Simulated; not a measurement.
# B2O6Ba2Na2, LDA with spin-orbit coupling: a self-consistent calculation at fixed positions

Program: an electronic-structure code (development build), plane waves with its own PAW datasets. The cell matches entry 1537543 of the Crystallography Open Database, at 0.990 times its volume per atom.

## Input

Lengths are in Å, energies in eV and positions fractional. Keys for the starting density, mixing and convergence are left out.

```yaml
crystal:
  lattice:
    - [4.764291, 2.771072, 0.0]
    - [4.764291, -2.771072, 0.0]
    - [0.957094, 0.0, -6.077164]
  atoms:
    - { symbol: B, position: [0.8321, 0.8321, 0.7574] }
    - { symbol: B, position: [0.1679, 0.1679, 0.2426] }
    - { symbol: O, position: [0.7022, 0.7022, 0.6795] }
    - { symbol: O, position: [0.2978, 0.2978, 0.3205] }
    - { symbol: Ba, position: [0.16655, 0.16655, 0.75665] }
    - { symbol: Ba, position: [0.83345, 0.83345, 0.24335] }
    - { symbol: O, position: [0.6854, 0.1102, 0.7904] }
    - { symbol: O, position: [0.8898, 0.3146, 0.2096] }
    - { symbol: O, position: [0.3146, 0.8898, 0.2096] }
    - { symbol: O, position: [0.1102, 0.6854, 0.7904] }
    - { symbol: Na, position: [0.5, 0.5, 0.0] }
    - { symbol: Na, position: [0.5, 0.5, 0.5] }
kpoints:
  mp_grid: { grid: [4, 4, 3], shift: [0.0, 0.0, 0.5] }
magnetization:
  noncollinear: true
  spin_orbit: true
scf:
  occupations: { method: fermi_dirac }
hamiltonian:
  pseudopotentials: { kind: paw_fr }
  xc: lda
basis:
  ecutwfc: 420
```

## Result

- Free energy: -18148.8437 eV per cell, -1512.4036 eV per atom (its zero depends on the PAW datasets)
- Energy extrapolated to zero smearing: -18148.8437 eV per cell
- Valence electrons: 80
- k-points at the start of the run: 17
- Spin: spinor wavefunctions, with every site's spin moment under 0.01 μB

Electrons near each atom are the smooth valence density's integral over a sphere (radii in Å: B 1.15, O 0.95, Ba 1.40, Na 1.40). The spheres may overlap, only waves up to 11 Å⁻¹ are summed, and the values aren't ionic charges.

| Atom | Electrons |
|---|---|
| B 1 | 5.48 |
| B 2 | 5.48 |
| O 3 | 5.80 |
| O 4 | 5.80 |
| Ba 5 | 7.39 |
| Ba 6 | 7.39 |
| O 7 | 5.83 |
| O 8 | 5.83 |
| O 9 | 5.83 |
| O 10 | 5.83 |
| Na 11 | 8.46 |
| Na 12 | 8.41 |

Long-wave Fourier components of the smooth valence density, as the integral over the cell of the density times exp(-iG·r), in electrons:

| h k l | d, Å | Re | Im |
|---|---|---|---|
| 0 0 1 | 6.077 | 1.70 | 0.00 |
| 0 1 0 | 4.776 | -6.46 | 0.00 |
| 1 0 0 | 4.776 | -6.46 | 0.00 |
| 1 1 0 | 4.706 | 4.42 | 0.00 |
| 1 1 1 | 4.037 | -2.87 | 0.00 |
| 0 1 1 | 3.908 | -3.16 | 0.00 |
| 1 0 1 | 3.908 | -3.16 | 0.00 |
| 0 1 -1 | 3.619 | 8.56 | 0.00 |
| 1 0 -1 | 3.619 | 8.56 | 0.00 |
| 1 1 -1 | 3.469 | 13.0 | 0.00 |
| 0 0 2 | 3.039 | -18.1 | 0.00 |
| 1 -1 0 | 2.771 | 13.9 | 0.00 |
| 1 1 2 | 2.756 | 5.50 | 0.00 |
| 1 2 0 | 2.730 | -15.1 | 0.00 |

This state isn't known to be the ground state.
